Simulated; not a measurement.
# NaNbO3, r2SCAN: a self-consistent calculation at fixed positions

Program: an electronic-structure code (development build), plane waves with its own PAW datasets. The cell is strained, with displaced atoms. It was generated, and needn't be a real material.

## Input

Lengths are in Å, energies in eV and positions fractional. Keys for the starting density, mixing and convergence are left out.

```yaml
crystal:
  lattice:
    - [3.969655, 0.258106, 0.07482]
    - [0.258106, 4.026238, 0.061512]
    - [0.07482, 0.061512, 3.900344]
  atoms:
    - { symbol: Na, position: [0.936588, 0.004974, 0.022419] }
    - { symbol: Nb, position: [0.525441, 0.480765, 0.517494] }
    - { symbol: O, position: [0.54189, 0.546366, 0.97657] }
    - { symbol: O, position: [0.024506, 0.502732, 0.459165] }
    - { symbol: O, position: [0.451744, 0.998713, 0.520751] }
kpoints:
  mp_grid: { grid: [5, 5, 5], shift: [0.5, 0.0, 0.5] }
magnetization:
  spin_polarized: false
scf:
  occupations: { method: fermi_dirac }
  lower_state_search: "off"
hamiltonian:
  pseudopotentials: { kind: paw }
  xc: r2scan
basis:
  ecutwfc: 500
```

## Result

- Free energy: -7762.9292 eV per cell, -1552.5858 eV per atom (its zero depends on the PAW datasets)
- Energy extrapolated to zero smearing: -7762.9292 eV per cell
- Valence electrons: 40
- k-points at the start of the run: 63
- Spin: not polarised

Electrons near each atom are the smooth valence density's integral over a sphere (radii in Å: Na 1.40, Nb 1.40, O 0.95). The spheres may overlap, only waves up to 11 Å⁻¹ are summed, and the values aren't ionic charges.

| Atom | Electrons |
|---|---|
| Na 1 | 8.25 |
| Nb 2 | 11.99 |
| O 3 | 5.83 |
| O 4 | 5.77 |
| O 5 | 5.74 |

Long-wave Fourier components of the smooth valence density, as the integral over the cell of the density times exp(-iG·r), in electrons:

| h k l | d, Å | Re | Im |
|---|---|---|---|
| 0 1 0 | 4.000 | -6.01 | 0.39 |
| 1 0 0 | 3.943 | -6.32 | 3.17 |
| 0 0 1 | 3.897 | -6.04 | 0.02 |
| 1 1 0 | 3.007 | 7.76 | -0.85 |
| 0 1 1 | 2.830 | 8.12 | 1.11 |
| 1 0 1 | 2.822 | 7.79 | 0.77 |
| 0 1 -1 | 2.754 | 8.20 | 2.18 |
| 1 0 -1 | 2.724 | 7.45 | 8.19 |
| 1 -1 0 | 2.644 | 7.28 | 0.47 |
| 1 1 1 | 2.437 | 12.0 | 1.64 |
| 1 1 -1 | 2.328 | 9.82 | 0.17 |
| 1 -1 1 | 2.194 | 11.6 | 4.90 |
| 1 -1 -1 | 2.183 | 10.1 | 3.48 |
| 0 2 0 | 2.000 | 17.7 | -1.15 |

This state isn't known to be the ground state.
